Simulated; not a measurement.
# Cu4Zn2Si2S8, r2SCAN: a self-consistent calculation at fixed positions

Program: an electronic-structure code (development build), plane waves with its own PAW datasets. The cell is a slab in vacuum. It was generated, and needn't be a real material.

## Input

Lengths are in Å, energies in eV and positions fractional. Keys for the starting density, mixing and convergence are left out.

```yaml
crystal:
  lattice:
    - [6.353572, 0.0, 0.0]
    - [-0.003066, 6.094686, 0.0]
    - [0.0, 0.0, 22.72346125]
  atoms:
    - { symbol: Cu, position: [0.161429, 0.348993, 0.61630807] }
    - { symbol: Cu, position: [0.788786, 0.842566, 0.62593727] }
    - { symbol: Cu, position: [0.176622, 0.353394, 0.45280869] }
    - { symbol: Cu, position: [0.804438, 0.848023, 0.46004154] }
    - { symbol: Zn, position: [0.324695, 0.79083, 0.53670096] }
    - { symbol: Zn, position: [0.639979, 0.345309, 0.3827054] }
    - { symbol: Si, position: [0.621062, 0.327043, 0.54997843] }
    - { symbol: Si, position: [0.334565, 0.834929, 0.37406273] }
    - { symbol: S, position: [0.291015, 0.491803, 0.54407181] }
    - { symbol: S, position: [0.642842, 0.961452, 0.375586] }
    - { symbol: S, position: [0.662439, 0.006763, 0.53152744] }
    - { symbol: S, position: [0.31444, 0.483039, 0.37847728] }
    - { symbol: S, position: [0.106243, 0.968636, 0.62067484] }
    - { symbol: S, position: [0.77568, 0.483513, 0.62184383] }
    - { symbol: S, position: [0.185633, 0.932459, 0.46092524] }
    - { symbol: S, position: [0.821527, 0.466613, 0.4640275] }
kpoints:
  mp_grid: { grid: [3, 3, 1], shift: [0.5, 0.5, 0.0] }
magnetization:
  spin_polarized: false
scf:
  occupations: { method: fermi_dirac }
  lower_state_search: "off"
hamiltonian:
  pseudopotentials: { kind: paw }
  xc: r2scan
efield:
  axis: 3
  dipole_correction: true
basis:
  ecutwfc: 500
```

## Result

- Free energy: -41702.9820 eV per cell, -2606.4364 eV per atom (its zero depends on the PAW datasets)
- Energy extrapolated to zero smearing: -41702.8685 eV per cell
- Valence electrons: 156
- k-points at the start of the run: 5
- Spin: not polarised

Electrons near each atom are the smooth valence density's integral over a sphere (radii in Å: Cu 1.40, Zn 1.40, Si 1.40, S 1.32). The spheres may overlap, only waves up to 11 Å⁻¹ are summed, and the values aren't ionic charges.

| Atom | Electrons |
|---|---|
| Cu 1 | 18.61 |
| Cu 2 | 18.58 |
| Cu 3 | 18.77 |
| Cu 4 | 18.83 |
| Zn 5 | 12.10 |
| Zn 6 | 11.33 |
| Si 7 | 3.74 |
| Si 8 | 3.58 |
| S 9 | 6.08 |
| S 10 | 5.49 |
| S 11 | 5.72 |
| S 12 | 5.66 |
| S 13 | 5.32 |
| S 14 | 5.46 |
| S 15 | 5.52 |
| S 16 | 5.41 |

Long-wave Fourier components of the smooth valence density, as its integral over the cell times exp(-iG·r), in electrons:

| h k l | d, Å | Re | Im |
|---|---|---|---|
| 0 0 1 | 22.724 | -131 | 8.95 |
| 0 0 2 | 11.362 | 68.8 | -9.88 |
| 0 0 3 | 7.574 | -4.41 | -0.41 |
| 1 0 0 | 6.354 | 12.1 | 1.48 |
| 1 0 1 | 6.119 | -9.13 | 15.4 |
| 1 0 -1 | 6.119 | -11.9 | -13.3 |
| 0 1 0 | 6.095 | -4.60 | 3.94 |
| 0 1 1 | 5.887 | -3.15 | -0.98 |
| 0 1 -1 | 5.887 | 10.2 | -7.83 |
| 0 0 4 | 5.681 | -32.3 | 18.2 |
| 1 0 2 | 5.545 | 2.24 | -23.7 |
| 1 0 -2 | 5.545 | 10.5 | 10.3 |
| 0 1 2 | 5.371 | 9.52 | 1.11 |
| 0 1 -2 | 5.371 | -10.5 | 11.0 |

This state isn't known to be the ground state.
